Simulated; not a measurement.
# La2O2Te, RPBE with spin-orbit coupling: a self-consistent calculation at fixed positions

Program: an electronic-structure code (development build), plane waves with its own PAW datasets. The cell is strained, with displaced atoms. It was generated, and needn't be a real material.

## Input

Lengths are in Å, energies in eV and positions fractional. Keys for the starting density, mixing and convergence are left out.

```yaml
crystal:
  lattice:
    - [-0.014524, 4.171822, 0.043829]
    - [4.166809, -0.014524, -0.048596]
    - [2.153414, 2.008957, -6.758972]
  atoms:
    - { symbol: La, position: [0.34901, 0.346085, 0.302088] }
    - { symbol: La, position: [0.677335, 0.640194, 0.688445] }
    - { symbol: O, position: [0.763944, 0.224237, 0.484166] }
    - { symbol: O, position: [0.248182, 0.704047, 0.46148] }
    - { symbol: Te, position: [0.995108, 0.983308, 0.984598] }
kpoints:
  mp_grid: { grid: [5, 5, 3], shift: [0.5, 0.0, 0.5] }
magnetization:
  noncollinear: true
  spin_orbit: true
scf:
  occupations: { method: gaussian, width: 0.179 }
hamiltonian:
  pseudopotentials: { kind: paw_fr }
  xc: rpbe
basis:
  ecutwfc: 420
```

## Result

- Free energy: -20669.4823 eV per cell, -4133.8965 eV per atom (its zero depends on the PAW datasets)
- Energy extrapolated to zero smearing: -20669.4823 eV per cell
- Valence electrons: 50
- k-points at the start of the run: 38
- Spin: spinor wavefunctions, with every site's spin moment under 0.01 μB

Electrons near each atom are the smooth valence density's integral over a sphere (radii in Å: La 1.40, O 0.95, Te 1.40). The spheres may overlap, only waves up to 11 Å⁻¹ are summed, and the values aren't ionic charges.

| Atom | Electrons |
|---|---|
| La 1 | 8.32 |
| La 2 | 8.13 |
| O 3 | 5.66 |
| O 4 | 5.69 |
| Te 5 | 14.20 |

Long-wave Fourier components of the smooth valence density, as the integral over the cell of the density times exp(-iG·r), in electrons:

| h k l | d, Å | Re | Im |
|---|---|---|---|
| 0 0 1 | 6.754 | -3.24 | -0.80 |
| 1 0 0 | 4.009 | 6.17 | 0.83 |
| 0 1 1 | 4.007 | 6.46 | 2.49 |
| 1 0 1 | 3.962 | 2.97 | 1.75 |
| 0 1 0 | 3.955 | 3.89 | 0.72 |
| 0 0 2 | 3.377 | 12.1 | 4.88 |
| 0 1 2 | 3.094 | 15.9 | 2.72 |
| 1 0 -1 | 3.092 | 18.2 | -1.65 |
| 1 0 2 | 3.029 | 18.8 | 2.50 |
| 0 1 -1 | 3.023 | 17.3 | 0.17 |
| 1 -1 0 | 2.957 | 8.26 | 0.70 |
| 1 1 1 | 2.938 | 8.44 | -1.08 |
| 1 -1 -1 | 2.740 | 13.2 | -4.57 |
| 1 1 2 | 2.696 | 12.9 | 6.81 |

This state isn't known to be the ground state.
